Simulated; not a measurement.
# Hg6Tl2, a composed functional: a self-consistent calculation at fixed positions

Program: an electronic-structure code (development build), plane waves with its own PAW datasets. The cell is strained, with displaced atoms. It was generated, and needn't be a real material.

## Input

Lengths are in Å, energies in eV and positions fractional. Keys for the starting density, mixing and convergence are left out.

```yaml
crystal:
  lattice:
    - [4.608377, -0.001676, -4.623168]
    - [-0.002692, 4.618907, -0.001015]
    - [4.614029, -0.003707, 4.628819]
  atoms:
    - { symbol: Hg, position: [0.212695, 0.481992, 0.707502] }
    - { symbol: Hg, position: [0.807476, 0.52428, 0.218499] }
    - { symbol: Hg, position: [0.939265, 0.02572, 0.491995] }
    - { symbol: Hg, position: [0.452818, 0.883283, 0.997188] }
    - { symbol: Hg, position: [0.242739, 0.440309, 0.241251] }
    - { symbol: Hg, position: [0.739351, 0.494341, 0.725618] }
    - { symbol: Tl, position: [0.0532, 0.981979, 0.012329] }
    - { symbol: Tl, position: [0.479134, 0.937432, 0.488469] }
kpoints:
  mp_grid: { grid: [3, 4, 3], shift: [0.0, 0.0, 0.0] }
magnetization:
  spin_polarized: false
scf:
  occupations: { method: fermi_dirac }
  lower_state_search: "off"
hamiltonian:
  pseudopotentials: { kind: paw }
  xc: { exchange: pbe, correlation: none }
basis:
  ecutwfc: 420
```

## Result

- Free energy: -104692.2591 eV per cell, -13086.5324 eV per atom (its zero depends on the PAW datasets)
- Energy extrapolated to zero smearing: -104692.2174 eV per cell
- Valence electrons: 146
- k-points at the start of the run: 19
- Spin: not polarised

Electrons near each atom are the smooth valence density's integral over a sphere (radii in Å: Hg 1.40, Tl 1.40). The spheres may overlap, only waves up to 11 Å⁻¹ are summed, and the values aren't ionic charges.

| Atom | Electrons |
|---|---|
| Hg 1 | 18.60 |
| Hg 2 | 18.60 |
| Hg 3 | 18.62 |
| Hg 4 | 18.64 |
| Hg 5 | 18.65 |
| Hg 6 | 18.57 |
| Tl 7 | 11.39 |
| Tl 8 | 11.28 |

Long-wave Fourier components of the smooth valence density, as its integral over the cell times exp(-iG·r), in electrons:

| h k l | d, Å | Re | Im |
|---|---|---|---|
| 0 0 1 | 6.536 | -2.92 | -2.69 |
| 1 0 0 | 6.528 | 9.06 | -4.32 |
| 1 0 -1 | 4.626 | -9.41 | -4.03 |
| 0 1 0 | 4.619 | -16.7 | 7.10 |
| 1 0 1 | 4.611 | -13.4 | -13.6 |
| 0 1 -1 | 3.774 | 0.56 | 13.0 |
| 1 -1 0 | 3.771 | -0.86 | 11.7 |
| 0 1 1 | 3.770 | -1.54 | 8.05 |
| 1 1 0 | 3.769 | -8.97 | -15.6 |
| 1 1 -1 | 3.269 | -8.45 | -23.2 |
| 1 -1 -1 | 3.268 | -9.84 | -6.24 |
| 0 0 2 | 3.268 | -8.34 | -15.7 |
| 1 -1 1 | 3.265 | -9.14 | -13.3 |
| 2 0 0 | 3.264 | -14.6 | 13.8 |

This state isn't known to be the ground state.
